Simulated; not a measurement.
# Tl4S8Cr4, PBE: a self-consistent calculation at fixed positions

Program: an electronic-structure code (development build), plane waves with its own PAW datasets. The cell is a slab in vacuum. It was generated, and needn't be a real material.

## Input

Lengths are in Å, energies in eV and positions fractional. Keys for the starting density, mixing and convergence are left out.

```yaml
crystal:
  lattice:
    - [7.58484, 0.0, 0.0]
    - [-0.799008, -6.107698, 0.0]
    - [0.0, 0.0, 17.788146]
  atoms:
    - { symbol: Tl, position: [0.535195, 0.874594, 0.059629] }
    - { symbol: Tl, position: [0.583179, 0.375708, 0.146419] }
    - { symbol: Tl, position: [0.650592, 0.880342, 0.2451] }
    - { symbol: Tl, position: [0.694126, 0.412426, 0.342225] }
    - { symbol: S, position: [0.841585, 0.256348, 0.024875] }
    - { symbol: S, position: [0.904467, 0.781477, 0.11858] }
    - { symbol: S, position: [0.951282, 0.275346, 0.212251] }
    - { symbol: S, position: [0.031245, 0.775449, 0.308763] }
    - { symbol: Cr, position: [0.005187, 0.950286, 0.000522] }
    - { symbol: Cr, position: [0.064138, 0.480881, 0.109051] }
    - { symbol: Cr, position: [0.125936, 0.970259, 0.203175] }
    - { symbol: Cr, position: [0.171343, 0.478664, 0.292677] }
    - { symbol: S, position: [0.229761, 0.154594, 0.083325] }
    - { symbol: S, position: [0.27813, 0.681186, 0.182644] }
    - { symbol: S, position: [0.324803, 0.177936, 0.28151] }
    - { symbol: S, position: [0.378682, 0.661542, 0.376984] }
kpoints:
  mp_grid: { grid: [3, 3, 1], shift: [0.0, 0.0, 0.0] }
magnetization:
  spin_polarized: false
scf:
  occupations: { method: fermi_dirac }
  lower_state_search: "off"
hamiltonian:
  pseudopotentials: { kind: paw }
  xc: pbe
basis:
  ecutwfc: 420
```

## Result

- Free energy: -66503.0269 eV per cell, -4156.4392 eV per atom (its zero depends on the PAW datasets)
- Energy extrapolated to zero smearing: -66502.5774 eV per cell
- Valence electrons: 156
- k-points at the start of the run: 5
- Spin: not polarised

Electrons near each atom are the smooth valence density's integral over a sphere (radii in Å: Tl 1.40, S 1.32, Cr 1.40). The spheres may overlap, only waves up to 11 Å⁻¹ are summed, and the values aren't ionic charges.

| Atom | Electrons |
|---|---|
| Tl 1 | 11.17 |
| Tl 2 | 11.18 |
| Tl 3 | 11.17 |
| Tl 4 | 11.14 |
| S 5 | 5.19 |
| S 6 | 5.36 |
| S 7 | 5.37 |
| S 8 | 5.33 |
| Cr 9 | 12.98 |
| Cr 10 | 13.35 |
| Cr 11 | 13.62 |
| Cr 12 | 13.48 |
| S 13 | 5.27 |
| S 14 | 5.45 |
| S 15 | 5.30 |
| S 16 | 5.11 |

Long-wave Fourier components of the smooth valence density, as its integral over the cell times exp(-iG·r), in electrons:

| h k l | d, Å | Re | Im |
|---|---|---|---|
| 0 0 1 | 17.788 | 49.2 | -108 |
| 0 0 2 | 8.894 | -26.6 | -30.4 |
| 1 0 0 | 7.521 | 19.1 | -8.62 |
| 1 0 1 | 6.927 | 6.79 | -7.17 |
| 1 0 -1 | 6.927 | 27.6 | 8.33 |
| 0 1 0 | 6.108 | -1.02 | 4.71 |
| 0 0 3 | 5.929 | 14.2 | -2.78 |
| 0 1 1 | 5.777 | 21.5 | 11.7 |
| 0 1 -1 | 5.777 | 17.4 | -9.18 |
| 1 0 2 | 5.743 | -0.51 | 2.91 |
| 1 0 -2 | 5.743 | 6.17 | 19.1 |
| 1 -1 0 | 5.074 | -0.88 | 2.22 |
| 0 1 2 | 5.035 | 12.7 | -8.71 |
| 0 1 -2 | 5.035 | 13.6 | 10.9 |

This state isn't known to be the ground state.
